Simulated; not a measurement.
# Sr2SbMnO6, r2SCAN with spin-orbit coupling: a self-consistent calculation at fixed positions

Program: an electronic-structure code (development build), plane waves with its own PAW datasets. The cell is strained, with displaced atoms. It was generated, and needn't be a real material.

## Input

Lengths are in Å, energies in eV and positions fractional. Keys for the starting density, mixing and convergence are left out.

```yaml
crystal:
  lattice:
    - [0.077517, 5.617607, 0.110409]
    - [5.650388, 0.077517, 0.164699]
    - [2.744153, 2.767253, -3.934858]
  atoms:
    - { symbol: Sr, position: [0.290452, 0.750005, 0.503104] }
    - { symbol: Sr, position: [0.761241, 0.26761, 0.47302] }
    - { symbol: Sb, position: [0.957502, 0.009766, 0.026964] }
    - { symbol: Mn, position: [0.511998, 0.511493, 0.978108] }
    - { symbol: O, position: [0.760707, 0.77038, 0.440135] }
    - { symbol: O, position: [0.20737, 0.262407, 0.530674] }
    - { symbol: O, position: [0.246666, 0.259571, 0.965279] }
    - { symbol: O, position: [0.267271, 0.79935, 0.946021] }
    - { symbol: O, position: [0.76198, 0.774865, 0.98782] }
    - { symbol: O, position: [0.776389, 0.289659, 0.929324] }
kpoints:
  mp_grid: { grid: [4, 4, 5], shift: [0.5, 0.5, 0.0] }
magnetization:
  noncollinear: true
  spin_orbit: true
scf:
  occupations: { method: gaussian, width: 0.0953 }
hamiltonian:
  pseudopotentials: { kind: paw_fr }
  xc: r2scan
basis:
  ecutwfc: 500
```

## Result

- Free energy: -20907.0393 eV per cell, -2090.7039 eV per atom (its zero depends on the PAW datasets)
- Energy extrapolated to zero smearing: -20907.0102 eV per cell
- Valence electrons: 86
- k-points at the start of the run: 40
- Spin: spinor wavefunctions, with every site's spin moment under 0.01 μB

Electrons near each atom are the smooth valence density's integral over a sphere (radii in Å: Sr 1.40, Sb 1.40, Mn 1.40, O 0.95). The spheres may overlap, only waves up to 11 Å⁻¹ are summed, and the values aren't ionic charges.

| Atom | Electrons |
|---|---|
| Sr 1 | 8.05 |
| Sr 2 | 8.00 |
| Sb 3 | 14.82 |
| Mn 4 | 14.48 |
| O 5 | 5.96 |
| O 6 | 5.69 |
| O 7 | 5.74 |
| O 8 | 5.70 |
| O 9 | 5.79 |
| O 10 | 5.84 |

Long-wave Fourier components of the smooth valence density, as the integral over the cell of the density times exp(-iG·r), in electrons:

| h k l | d, Å | Re | Im |
|---|---|---|---|
| 0 1 0 | 4.766 | -0.71 | 0.08 |
| 1 0 0 | 4.704 | -0.06 | 4.11 |
| 1 0 1 | 4.539 | 3.59 | 0.46 |
| 0 1 1 | 4.514 | 3.03 | -3.12 |
| 0 0 1 | 4.065 | 19.9 | 3.54 |
| 1 1 1 | 4.031 | 20.7 | 2.57 |
| 1 -1 0 | 3.929 | 19.8 | 6.08 |
| 1 1 0 | 2.966 | 17.8 | -4.11 |
| 1 -1 1 | 2.844 | 19.1 | -2.73 |
| 0 2 1 | 2.821 | 17.7 | -1.66 |
| 2 0 1 | 2.807 | 16.6 | 1.48 |
| 1 -1 -1 | 2.806 | 17.8 | 1.74 |
| 1 1 2 | 2.769 | 17.7 | -0.14 |
| 0 1 -1 | 2.500 | -3.10 | 3.11 |

A later search on this cell and these settings reached a state 296 meV per atom lower, so the state above isn't the ground state.
